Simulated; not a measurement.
# PbRb2Cl6, a composed functional: a self-consistent calculation at fixed positions

Program: an electronic-structure code (development build), plane waves with its own PAW datasets. The cell is a slab in vacuum. It was generated, and needn't be a real material.

## Input

Lengths are in Å, energies in eV and positions fractional. Keys for the starting density, mixing and convergence are left out.

```yaml
crystal:
  lattice:
    - [7.320779, 0.0, 0.0]
    - [-3.548511, 6.19972, 0.0]
    - [0.0, 0.0, 14.085279]
  atoms:
    - { symbol: Pb, position: [0.957026, 0.012691, 0.05573] }
    - { symbol: Rb, position: [0.626233, 0.385536, 0.150316] }
    - { symbol: Rb, position: [0.943119, 0.020329, 0.357308] }
    - { symbol: Cl, position: [0.138902, 0.400713, 0.146386] }
    - { symbol: Cl, position: [0.112602, 0.862474, 0.154849] }
    - { symbol: Cl, position: [0.42387, 0.022265, 0.376428] }
    - { symbol: Cl, position: [0.426487, 0.550159, 0.373521] }
    - { symbol: Cl, position: [0.932471, 0.548786, 0.359026] }
    - { symbol: Cl, position: [0.615899, 0.8651, 0.160374] }
kpoints:
  mp_grid: { grid: [3, 3, 1], shift: [0.5, 0.5, 0.0] }
magnetization:
  spin_polarized: false
scf:
  occupations: { method: fermi_dirac }
  lower_state_search: "off"
hamiltonian:
  pseudopotentials: { kind: paw }
  xc: { exchange: r2scan, correlation: pbesol }
basis:
  ecutwfc: 500
```

## Result

- Free energy: -25033.4267 eV per cell, -2781.4919 eV per atom (its zero depends on the PAW datasets)
- Energy extrapolated to zero smearing: -25033.2672 eV per cell
- Valence electrons: 74
- k-points at the start of the run: 5
- Spin: not polarised

Electrons near each atom are the smooth valence density's integral over a sphere (radii in Å: Pb 1.40, Rb 1.40, Cl 1.28). The spheres may overlap, only waves up to 11 Å⁻¹ are summed, and the values aren't ionic charges.

| Atom | Electrons |
|---|---|
| Pb 1 | 11.95 |
| Rb 2 | 7.44 |
| Rb 3 | 7.45 |
| Cl 4 | 6.17 |
| Cl 5 | 6.28 |
| Cl 6 | 5.98 |
| Cl 7 | 5.97 |
| Cl 8 | 6.01 |
| Cl 9 | 6.20 |

Long-wave Fourier components of the smooth valence density, as its integral over the cell times exp(-iG·r), in electrons:

| h k l | d, Å | Re | Im |
|---|---|---|---|
| 0 0 1 | 14.085 | 9.76 | -50.1 |
| 0 0 2 | 7.043 | -2.73 | -6.61 |
| 1 0 0 | 6.354 | 11.7 | 3.07 |
| 1 -1 0 | 6.254 | 12.0 | 3.11 |
| 0 1 0 | 6.200 | 10.7 | 2.01 |
| 1 0 1 | 5.792 | 11.6 | -1.06 |
| 1 0 -1 | 5.792 | 8.38 | 8.23 |
| 1 -1 1 | 5.716 | 10.0 | -1.40 |
| 1 -1 -1 | 5.716 | 8.77 | 7.91 |
| 0 1 1 | 5.674 | 10.1 | -5.30 |
| 0 1 -1 | 5.674 | 5.88 | 1.45 |
| 1 0 2 | 4.718 | 8.56 | -4.28 |
| 1 0 -2 | 4.718 | 3.54 | 5.29 |
| 0 0 3 | 4.695 | 1.44 | -27.5 |

This state isn't known to be the ground state.
